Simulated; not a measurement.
# Br2Sc, r2SCAN: a self-consistent calculation at fixed positions

Program: an electronic-structure code (development build), plane waves with its own PAW datasets. The cell is a crystal's, with a point defect. It was generated, and needn't be a real material.

## Input

Lengths are in Å, energies in eV and positions fractional. Keys for the starting density, mixing and convergence are left out.

```yaml
crystal:
  lattice:
    - [3.666428, -0.005421, 0.086779]
    - [-1.837909, 3.266929, -0.129523]
    - [0.143169, -0.164088, 6.394261]
  atoms:
    - { symbol: Br, position: [0.036339, 0.033592, 0.018243] }
    - { symbol: Sc, position: [0.403721, 0.768068, 0.232955] }
    - { symbol: Br, position: [0.656042, 0.275729, 0.749682] }
kpoints:
  mp_grid: { grid: [6, 6, 3], shift: [0.5, 0.0, 0.5] }
magnetization:
  spin_polarized: false
scf:
  occupations: { method: fermi_dirac }
  lower_state_search: "off"
hamiltonian:
  pseudopotentials: { kind: paw }
  xc: r2scan
basis:
  ecutwfc: 500
```

## Result

- Free energy: -7726.7314 eV per cell, -2575.5771 eV per atom (its zero depends on the PAW datasets)
- Energy extrapolated to zero smearing: -7726.6841 eV per cell
- Valence electrons: 25
- k-points at the start of the run: 54
- Spin: not polarised

Electrons near each atom are the smooth valence density's integral over a sphere (radii in Å: Br 1.40, Sc 1.40). The spheres may overlap, only waves up to 11 Å⁻¹ are summed, and the values aren't ionic charges.

| Atom | Electrons |
|---|---|
| Br 1 | 6.40 |
| Sc 2 | 9.57 |
| Br 3 | 6.19 |

Long-wave Fourier components of the smooth valence density, as its integral over the cell times exp(-iG·r), in electrons:

| h k l | d, Å | Re | Im |
|---|---|---|---|
| 0 0 1 | 6.383 | 6.68 | -4.05 |
| 0 1 0 | 3.261 | 3.38 | 2.65 |
| 1 -1 0 | 3.196 | -3.54 | 2.66 |
| 1 0 0 | 3.193 | -4.13 | -1.70 |
| 0 0 2 | 3.191 | -6.82 | -2.62 |
| 0 1 -1 | 2.967 | -6.03 | 1.69 |
| 1 -1 1 | 2.936 | 8.72 | 2.16 |
| 1 0 1 | 2.872 | -3.68 | 2.13 |
| 0 1 1 | 2.845 | 11.0 | -1.25 |
| 1 0 -1 | 2.839 | 7.49 | -4.09 |
| 1 -1 -1 | 2.785 | -4.05 | -1.23 |
| 0 1 -2 | 2.342 | 0.15 | -3.10 |
| 1 -1 2 | 2.336 | 6.68 | -2.43 |
| 1 0 2 | 2.274 | 5.31 | 1.72 |

This state isn't known to be the ground state.
